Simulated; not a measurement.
# Yb2N2Re, r2SCAN +U: a self-consistent calculation at fixed positions

Program: an electronic-structure code (development build), plane waves with its own PAW datasets. The cell is a crystal's, with a point defect. It was generated, and needn't be a real material.

## Input

Lengths are in Å, energies in eV and positions fractional. Keys for the starting density, mixing and convergence are left out.

```yaml
crystal:
  lattice:
    - [0.11288, 3.889921, -0.013747]
    - [3.597177, 0.11288, -0.006497]
    - [1.865886, 2.024374, -6.250002]
  atoms:
    - { symbol: Yb, position: [0.971419, 0.993425, 0.037374] }
    - { symbol: "N", position: [0.232104, 0.70802, 0.49669] }
    - { symbol: "N", position: [0.753166, 0.234207, 0.543676] }
    - { symbol: Re, position: [0.391812, 0.367241, 0.311308] }
    - { symbol: Yb, position: [0.645214, 0.668345, 0.686401] }
  symmetry: { detect: false, time_reversal: true }
kpoints:
  mp_grid: { grid: [5, 5, 3], shift: [0.5, 0.0, 0.0] }
magnetization:
  spin_polarized: true
scf:
  occupations: { method: fermi_dirac, width: 0.0205 }
  lower_state_search: "off"
hamiltonian:
  pseudopotentials: { kind: paw }
  xc: r2scan
  hubbard:
    projectors: atomic
    sites:
      - { species: Re, l: d, u_eff: 3.67 }
      - { species: Yb, l: f, u_eff: 4.85 }
basis:
  ecutwfc: 500
```

## Result

- Free energy: -39255.6647 eV per cell, -7851.1329 eV per atom (its zero depends on the PAW datasets)
- Energy extrapolated to zero smearing: -39255.6633 eV per cell
- Valence electrons: 73
- k-points at the start of the run: 38
- Spin: collinear
- Total spin moment of the cell: about 1.5 μB

Electrons near each atom are the smooth valence density's integral over a sphere (radii in Å: Yb 1.40, N 1.02, Re 1.40). The spheres may overlap, only waves up to 11 Å⁻¹ are summed, and the values aren't ionic charges. The spin moments are the program's own, from other spheres that don't overlap.

| Atom | Electrons | Spin moment, μB |
|---|---|---|
| Yb 1 | 22.16 | 0.04 |
| N 2 | 4.89 | -0.15 |
| N 3 | 4.94 | -0.10 |
| Re 4 | 13.51 | 1.30 |
| Yb 5 | 22.59 | -0.94 |

Long-wave Fourier components of the smooth valence density, as its integral over the cell times exp(-iG·r), in electrons:

| h k l | d, Å | Re | Im |
|---|---|---|---|
| 0 0 1 | 6.240 | -1.30 | 3.98 |
| 1 0 1 | 3.716 | 4.69 | -7.45 |
| 1 0 0 | 3.701 | -0.40 | 11.7 |
| 0 1 1 | 3.455 | 4.23 | -8.77 |
| 0 1 0 | 3.449 | 2.08 | 9.05 |
| 0 0 2 | 3.120 | 4.14 | -15.9 |
| 1 0 2 | 2.849 | 41.1 | -7.47 |
| 1 0 -1 | 2.829 | 37.0 | 6.78 |
| 0 1 2 | 2.723 | 34.0 | -9.65 |
| 1 1 1 | 2.720 | 31.4 | -4.01 |
| 0 1 -1 | 2.715 | 36.4 | 3.24 |
| 1 -1 0 | 2.562 | 30.2 | 3.95 |
| 1 1 2 | 2.501 | 8.98 | 5.08 |
| 1 1 0 | 2.487 | 14.7 | -2.27 |

This state isn't known to be the ground state.
